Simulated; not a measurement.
# WSb2, PBE: a self-consistent calculation at fixed positions

Program: an electronic-structure code (development build), plane waves with its own PAW datasets. The cell is a known structure type with other elements put in, then strained and with its atoms displaced. It was generated, and needn't be a real material.

## Input

Lengths are in Å, energies in eV and positions fractional. Keys for the starting density, mixing and convergence are left out.

```yaml
crystal:
  lattice:
    - [-0.035487, 3.590702, -0.008209]
    - [3.588526, -0.035487, 0.029339]
    - [1.740531, 1.787677, -4.457744]
  atoms:
    - { symbol: W, position: [0.014601, 0.05289, 0.056679] }
    - { symbol: Sb, position: [0.329966, 0.394117, 0.324685] }
    - { symbol: Sb, position: [0.652632, 0.688802, 0.624877] }
kpoints:
  mp_grid: { grid: [5, 5, 4], shift: [0.0, 0.5, 0.5] }
magnetization:
  spin_polarized: false
scf:
  occupations: { method: fermi_dirac }
  lower_state_search: "off"
hamiltonian:
  pseudopotentials: { kind: paw }
  xc: pbe
basis:
  ecutwfc: 420
```

## Result

- Free energy: -23350.1415 eV per cell, -7783.3805 eV per atom (its zero depends on the PAW datasets)
- Energy extrapolated to zero smearing: -23350.1095 eV per cell
- Valence electrons: 44
- k-points at the start of the run: 50
- Spin: not polarised

Electrons near each atom are the smooth valence density's integral over a sphere (radii in Å: W 1.40, Sb 1.40). The spheres may overlap, only waves up to 11 Å⁻¹ are summed, and the values aren't ionic charges.

| Atom | Electrons |
|---|---|
| W 1 | 12.51 |
| Sb 2 | 13.52 |
| Sb 3 | 13.45 |

Long-wave Fourier components of the smooth valence density, as its integral over the cell times exp(-iG·r), in electrons:

| h k l | d, Å | Re | Im |
|---|---|---|---|
| 0 0 1 | 4.468 | -3.65 | -5.75 |
| 0 1 0 | 3.348 | -3.39 | 0.31 |
| 1 0 1 | 3.336 | 0.31 | -5.17 |
| 1 0 0 | 3.326 | -1.96 | -1.30 |
| 0 1 1 | 3.311 | 0.66 | -4.65 |
| 1 -1 0 | 2.563 | 20.4 | 6.19 |
| 1 1 1 | 2.513 | 18.7 | -4.84 |
| 0 1 -1 | 2.310 | 17.7 | -5.43 |
| 1 0 2 | 2.297 | 15.8 | 1.14 |
| 1 0 -1 | 2.288 | 18.4 | -0.05 |
| 0 1 2 | 2.274 | 15.2 | -3.57 |
| 1 -1 1 | 2.237 | -1.39 | -3.75 |
| 0 0 2 | 2.234 | -0.48 | -4.38 |
| 1 -1 -1 | 2.209 | -4.71 | 1.32 |

This state isn't known to be the ground state.
